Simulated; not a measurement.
# CaNaS2, r2SCAN: a self-consistent calculation at fixed positions

Program: an electronic-structure code (development build), plane waves with its own PAW datasets. The cell is a known structure type with other elements put in, then strained and with its atoms displaced. It was generated, and needn't be a real material.

## Input

Lengths are in Å, energies in eV and positions fractional. Keys for the starting density, mixing and convergence are left out.

```yaml
crystal:
  lattice:
    - [1.855567, 3.130029, -0.034976]
    - [-1.866322, 3.136238, 0.060829]
    - [-2.052191, 1.076996, 7.275778]
  atoms:
    - { symbol: Ca, position: [0.959184, 0.037243, 0.984517] }
    - { symbol: Na, position: [0.510571, 0.999828, 0.494546] }
    - { symbol: S, position: [0.282991, 0.457584, 0.809354] }
    - { symbol: S, position: [0.721214, 0.520515, 0.183319] }
kpoints:
  mp_grid: { grid: [6, 6, 3], shift: [0.5, 0.5, 0.0] }
magnetization:
  spin_polarized: false
scf:
  occupations: { method: fermi_dirac }
  lower_state_search: "off"
hamiltonian:
  pseudopotentials: { kind: paw }
  xc: r2scan
basis:
  ecutwfc: 500
```

## Result

- Free energy: -5125.9095 eV per cell, -1281.4774 eV per atom (its zero depends on the PAW datasets)
- Energy extrapolated to zero smearing: -5125.8605 eV per cell
- Valence electrons: 31
- k-points at the start of the run: 54
- Spin: not polarised

Electrons near each atom are the smooth valence density's integral over a sphere (radii in Å: Ca 1.40, Na 1.40, S 1.32). The spheres may overlap, only waves up to 11 Å⁻¹ are summed, and the values aren't ionic charges.

| Atom | Electrons |
|---|---|
| Ca 1 | 9.03 |
| Na 2 | 8.17 |
| S 3 | 5.45 |
| S 4 | 5.33 |

Long-wave Fourier components of the smooth valence density, as its integral over the cell times exp(-iG·r), in electrons:

| h k l | d, Å | Re | Im |
|---|---|---|---|
| 0 0 1 | 7.216 | 4.57 | 0.67 |
| 0 0 2 | 3.608 | 8.49 | 1.54 |
| 0 1 1 | 3.190 | -2.07 | -1.19 |
| 1 0 0 | 3.141 | -2.21 | 1.94 |
| 1 1 0 | 3.097 | -0.93 | 0.59 |
| 1 0 -1 | 3.097 | 6.93 | 0.45 |
| 0 1 0 | 3.030 | 6.94 | -1.70 |
| 1 1 1 | 3.016 | 7.35 | 0.08 |
| 0 1 2 | 2.817 | 15.8 | 0.68 |
| 1 0 1 | 2.703 | 14.8 | 1.58 |
| 1 1 -1 | 2.702 | 15.5 | -0.88 |
| 1 0 -2 | 2.621 | -3.47 | 1.32 |
| 1 1 2 | 2.548 | -4.11 | 0.75 |
| 0 1 -1 | 2.516 | -3.65 | -1.45 |

This state isn't known to be the ground state.
